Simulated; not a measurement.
# Si2S4, PBE: a self-consistent calculation at fixed positions

Program: an electronic-structure code (development build), plane waves with its own PAW datasets. The cell is strained, with displaced atoms. It was generated, and needn't be a real material.

## Input

Lengths are in Å, energies in eV and positions fractional. Keys for the starting density, mixing and convergence are left out.

```yaml
crystal:
  lattice:
    - [0.000856, -0.00351, 5.42805]
    - [4.688628, -2.759075, 2.716554]
    - [4.695117, 2.771517, -2.715076]
  atoms:
    - { symbol: Si, position: [0.244654, 0.017165, 0.013523] }
    - { symbol: Si, position: [0.710951, 0.017425, 0.950476] }
    - { symbol: S, position: [0.166511, 0.965644, 0.292992] }
    - { symbol: S, position: [0.769962, 0.086775, 0.6664] }
    - { symbol: S, position: [0.299823, 0.32113, 0.916626] }
    - { symbol: S, position: [0.706796, 0.652548, 0.047679] }
kpoints:
  mp_grid: { grid: [5, 4, 4], shift: [0.5, 0.5, 0.0] }
magnetization:
  spin_polarized: false
scf:
  occupations: { method: fermi_dirac, width: 0.0132 }
  lower_state_search: "off"
hamiltonian:
  pseudopotentials: { kind: paw }
  xc: pbe
basis:
  ecutwfc: 420
```

## Result

- Free energy: -4882.2398 eV per cell, -813.7066 eV per atom (its zero depends on the PAW datasets)
- Energy extrapolated to zero smearing: -4882.2398 eV per cell
- Valence electrons: 32
- k-points at the start of the run: 40
- Spin: not polarised

Electrons near each atom are the smooth valence density's integral over a sphere (radii in Å: Si 1.40, S 1.32). The spheres may overlap, only waves up to 11 Å⁻¹ are summed, and the values aren't ionic charges.

| Atom | Electrons |
|---|---|
| Si 1 | 4.27 |
| Si 2 | 4.49 |
| S 3 | 5.62 |
| S 4 | 5.64 |
| S 5 | 5.65 |
| S 6 | 5.32 |

Long-wave Fourier components of the smooth valence density, as its integral over the cell times exp(-iG·r), in electrons:

| h k l | d, Å | Re | Im |
|---|---|---|---|
| 0 0 1 | 4.768 | 9.00 | 0.97 |
| 0 1 0 | 4.757 | 8.09 | -2.12 |
| 1 1 0 | 4.699 | -0.74 | -0.20 |
| 1 0 -1 | 4.698 | 1.38 | 1.26 |
| 0 1 1 | 4.692 | 3.40 | -0.10 |
| 1 1 -1 | 3.875 | 1.22 | -0.22 |
| 1 0 0 | 3.870 | -0.19 | 0.50 |
| 1 0 -2 | 2.990 | -8.64 | 1.34 |
| 1 1 1 | 2.989 | -10.3 | -1.68 |
| 1 2 0 | 2.986 | 9.47 | 0.20 |
| 1 -1 -1 | 2.982 | 10.1 | 0.08 |
| 0 1 -1 | 2.764 | -4.71 | 0.51 |
| 0 1 2 | 2.725 | -1.51 | 0.12 |
| 0 2 1 | 2.719 | -0.54 | -1.55 |

This state isn't known to be the ground state.
